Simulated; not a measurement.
# Ni5Dy, r2SCAN +U: a self-consistent calculation at fixed positions

Program: an electronic-structure code (development build), plane waves with its own PAW datasets. The cell is a slab in vacuum. It was generated, and needn't be a real material.

## Input

Lengths are in Å, energies in eV and positions fractional. Keys for the starting density, mixing and convergence are left out.

```yaml
crystal:
  lattice:
    - [5.001609, 0.0, 0.0]
    - [-2.315015, 4.217617, 0.0]
    - [0.0, 0.0, 13.708622]
  atoms:
    - { symbol: Ni, position: [0.479595, 0.984074, 0.073381], spin: -2.0 }
    - { symbol: Ni, position: [0.465944, 0.47597, 0.075001], spin: -2.0 }
    - { symbol: Ni, position: [0.983902, 0.45316, 0.07577], spin: -2.0 }
    - { symbol: Dy, position: [0.943138, 0.956807, 0.228954], spin: 5.0 }
    - { symbol: Ni, position: [0.264417, 0.628742, 0.232696], spin: -2.0 }
    - { symbol: Ni, position: [0.618202, 0.306207, 0.230265], spin: -2.0 }
kpoints:
  mp_grid: { grid: [4, 4, 1], shift: [0.5, 0.0, 0.0] }
magnetization:
  spin_polarized: true
scf:
  occupations: { method: fermi_dirac, width: 0.0327 }
hamiltonian:
  pseudopotentials: { kind: paw }
  xc: r2scan
  hubbard:
    projectors: all-electron-ortho-atomic
    sites:
      - { species: Dy, l: f, u_eff: 5.72 }
      - { species: Ni, l: d, u_eff: 1.96 }
basis:
  ecutwfc: 500
```

## Result

- Free energy: -39835.8503 eV per cell, -6639.3084 eV per atom (its zero depends on the PAW datasets)
- Energy extrapolated to zero smearing: -39835.8457 eV per cell
- Valence electrons: 110
- k-points at the start of the run: 8
- Spin: collinear
- Total spin moment of the cell: about 0.7 μB

Electrons near each atom are the smooth valence density's integral over a sphere (radii in Å: Ni 1.38, Dy 1.40). The spheres may overlap, only waves up to 11 Å⁻¹ are summed, and the values aren't ionic charges. The spin moments are the program's own, from other spheres that don't overlap.

| Atom | Electrons | Spin moment, μB |
|---|---|---|
| Ni 1 | 17.45 | -1.04 |
| Ni 2 | 17.52 | -0.87 |
| Ni 3 | 17.43 | -1.03 |
| Dy 4 | 17.66 | 5.17 |
| Ni 5 | 17.43 | -0.96 |
| Ni 6 | 17.43 | -0.96 |

Long-wave Fourier components of the smooth valence density, as its integral over the cell times exp(-iG·r), in electrons:

| h k l | d, Å | Re | Im |
|---|---|---|---|
| 0 0 1 | 13.709 | 54.1 | -78.5 |
| 0 0 2 | 6.854 | -20.2 | -53.5 |
| 0 0 3 | 4.569 | -9.47 | -2.47 |
| 1 0 0 | 4.385 | -13.7 | -3.33 |
| 1 -1 0 | 4.218 | -16.1 | 2.14 |
| 0 1 0 | 4.218 | -16.2 | -4.53 |
| 1 0 1 | 4.176 | -14.4 | 2.39 |
| 1 0 -1 | 4.176 | -11.7 | -8.25 |
| 1 -1 1 | 4.032 | -12.8 | 10.6 |
| 1 -1 -1 | 4.032 | -13.3 | -5.13 |
| 0 1 1 | 4.031 | -14.3 | 3.79 |
| 0 1 -1 | 4.031 | -10.9 | -13.0 |
| 1 0 2 | 3.693 | -12.0 | 8.68 |
| 1 0 -2 | 3.693 | -7.50 | -13.1 |

This state isn't known to be the ground state. An open f shell has many self-consistent states, and a run often ends in a higher one.
